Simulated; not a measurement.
# Se6AsK, PBE: a self-consistent calculation at fixed positions

Program: an electronic-structure code (development build), plane waves with its own PAW datasets. The cell is a known structure type with other elements put in, at an estimated volume. It was generated, and needn't be a real material.

## Input

Lengths are in Å, energies in eV and positions fractional. Keys for the starting density, mixing and convergence are left out.

```yaml
crystal:
  lattice:
    - [4.396167, 2.538129, 2.884142]
    - [-4.396167, 2.538129, 2.884142]
    - [0.0, -5.076258, 2.884142]
  atoms:
    - { symbol: Se, position: [0.269, 0.269, 0.918] }
    - { symbol: Se, position: [0.918, 0.269, 0.269] }
    - { symbol: Se, position: [0.269, 0.918, 0.269] }
    - { symbol: Se, position: [0.731, 0.731, 0.082] }
    - { symbol: Se, position: [0.082, 0.731, 0.731] }
    - { symbol: Se, position: [0.731, 0.082, 0.731] }
    - { symbol: As, position: [0.0, 0.0, 0.0] }
    - { symbol: K, position: [0.5, 0.5, 0.5] }
kpoints:
  mp_grid: { grid: [3, 3, 3], shift: [0.5, 0.5, 0.5] }
magnetization:
  spin_polarized: false
scf:
  occupations: { method: fermi_dirac, width: 0.0141 }
  lower_state_search: "off"
hamiltonian:
  pseudopotentials: { kind: paw }
  xc: pbe
basis:
  ecutwfc: 420
```

## Result

- Free energy: -39203.6524 eV per cell, -4900.4565 eV per atom (its zero depends on the PAW datasets)
- Energy extrapolated to zero smearing: -39203.6469 eV per cell
- Valence electrons: 120
- k-points at the start of the run: 6
- Spin: not polarised

Electrons near each atom are the smooth valence density's integral over a sphere (radii in Å: Se 1.40, As 1.40, K 1.40). The spheres may overlap, only waves up to 11 Å⁻¹ are summed, and the values aren't ionic charges.

| Atom | Electrons |
|---|---|
| Se 1 | 15.01 |
| Se 2 | 15.01 |
| Se 3 | 15.01 |
| Se 4 | 15.01 |
| Se 5 | 15.01 |
| Se 6 | 15.01 |
| As 7 | 15.51 |
| K 8 | 7.85 |

Long-wave Fourier components of the smooth valence density, as its integral over the cell times exp(-iG·r), in electrons:

| h k l | d, Å | Re | Im |
|---|---|---|---|
| 0 0 1 | 5.716 | 23.6 | 0.00 |
| 0 1 0 | 5.716 | 23.6 | 0.00 |
| 1 0 0 | 5.716 | 23.6 | 0.00 |
| 1 -1 0 | 4.396 | 13.8 | 0.00 |
| 0 1 -1 | 4.396 | 13.8 | 0.00 |
| 1 0 -1 | 4.396 | 13.8 | 0.00 |
| 0 1 1 | 3.761 | 12.3 | 0.00 |
| 1 0 1 | 3.761 | 12.3 | 0.00 |
| 1 1 0 | 3.761 | 12.3 | 0.00 |
| 1 1 -1 | 3.485 | 29.1 | 0.00 |
| 1 -1 1 | 3.485 | 29.1 | 0.00 |
| 1 -1 -1 | 3.485 | 29.1 | 0.00 |
| 1 1 1 | 2.884 | -55.9 | 0.00 |
| 0 0 2 | 2.858 | -15.6 | 0.00 |

This state isn't known to be the ground state.
